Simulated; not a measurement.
# Mn2H2Ge2Ti2, a composed functional +U: a self-consistent calculation at fixed positions

Program: an electronic-structure code (development build), plane waves with its own PAW datasets. The cell is a known structure type with other elements put in, at an estimated volume. It was generated, and needn't be a real material.

## Input

Lengths are in Å, energies in eV and positions fractional. Keys for the starting density, mixing and convergence are left out.

```yaml
crystal:
  lattice:
    - [0.0, 6.64028806, 0.0]
    - [-1.91688846, 3.32014403, 4.43282542]
    - [1.91688846, 3.32014403, 4.43282542]
  atoms:
    - { symbol: Mn, position: [0.38405, 0.28255, 0.28265], spin: 4.5 }
    - { symbol: Mn, position: [0.88405, 0.78255, 0.78265], spin: 4.5 }
    - { symbol: H, position: [0.202, 0.4646, 0.4647], spin: 0.0 }
    - { symbol: H, position: [0.702, 0.9646, 0.9647], spin: 0.0 }
    - { symbol: Ge, position: [0.1212, 0.2122, 0.2121], spin: 0.0 }
    - { symbol: Ge, position: [0.6212, 0.7122, 0.7121], spin: 0.0 }
    - { symbol: Ti, position: [0.0, 0.0, 0.0], spin: 1.0 }
    - { symbol: Ti, position: [0.5, 0.5, 0.5], spin: 1.0 }
kpoints:
  mp_grid: { grid: [4, 5, 5], shift: [0.0, 0.0, 0.0] }
magnetization:
  spin_polarized: true
scf:
  occupations: { method: fermi_dirac }
  lower_state_search: "off"
hamiltonian:
  pseudopotentials: { kind: paw }
  xc:
    exchange: { pbe: { weight: 1.0, kappa: 0.95, mu: 0.1778 } }
    correlation: { pbesol: 1.0 }
  hubbard:
    projectors: all-electron-ortho-atomic
    sites: [{ species: Mn, l: d, u_eff: 2.03 }]
basis:
  ecutwfc: 420
```

## Result

- Free energy: -21354.8080 eV per cell, -2669.3510 eV per atom (its zero depends on the PAW datasets)
- Energy extrapolated to zero smearing: -21354.6843 eV per cell
- Valence electrons: 84
- k-points at the start of the run: 51
- Spin: collinear
- Total spin moment of the cell: about 6.3 μB

Electrons near each atom are the smooth valence density's integral over a sphere (radii in Å: Mn 1.40, H 0.66, Ge 1.40, Ti 1.40). The spheres may overlap, only waves up to 11 Å⁻¹ are summed, and the values aren't ionic charges. The spin moments are the program's own, from other spheres that don't overlap.

| Atom | Electrons | Spin moment, μB |
|---|---|---|
| Mn 1 | 14.85 | 2.29 |
| Mn 2 | 14.85 | 2.29 |
| H 3 | 0.68 | -0.02 |
| H 4 | 0.68 | -0.02 |
| Ge 5 | 13.38 | -0.06 |
| Ge 6 | 13.38 | -0.06 |
| Ti 7 | 10.52 | 0.04 |
| Ti 8 | 10.52 | 0.04 |

Long-wave Fourier components of the smooth valence density, as its integral over the cell times exp(-iG·r), in electrons:

| h k l | d, Å | Re | Im |
|---|---|---|---|
| 0 1 1 | 4.433 | -23.6 | 0.09 |
| 1 1 0 | 3.320 | -6.42 | 2.60 |
| 1 0 1 | 3.320 | -6.40 | 2.60 |
| 2 1 1 | 3.320 | -6.40 | -2.60 |
| 1 2 1 | 2.657 | 15.0 | -0.43 |
| 1 0 -1 | 2.657 | 43.5 | -0.47 |
| 1 1 2 | 2.657 | 15.0 | -0.43 |
| 1 -1 0 | 2.657 | 43.5 | -0.47 |
| 2 0 0 | 2.657 | 15.0 | 0.43 |
| 2 2 2 | 2.657 | 43.5 | 0.47 |
| 0 2 2 | 2.216 | 32.0 | 1.66 |
| 0 1 -1 | 1.917 | 38.3 | 0.00 |
| 3 2 1 | 1.917 | 38.3 | 0.00 |
| 3 1 2 | 1.917 | 38.3 | 0.00 |

This state isn't known to be the ground state.
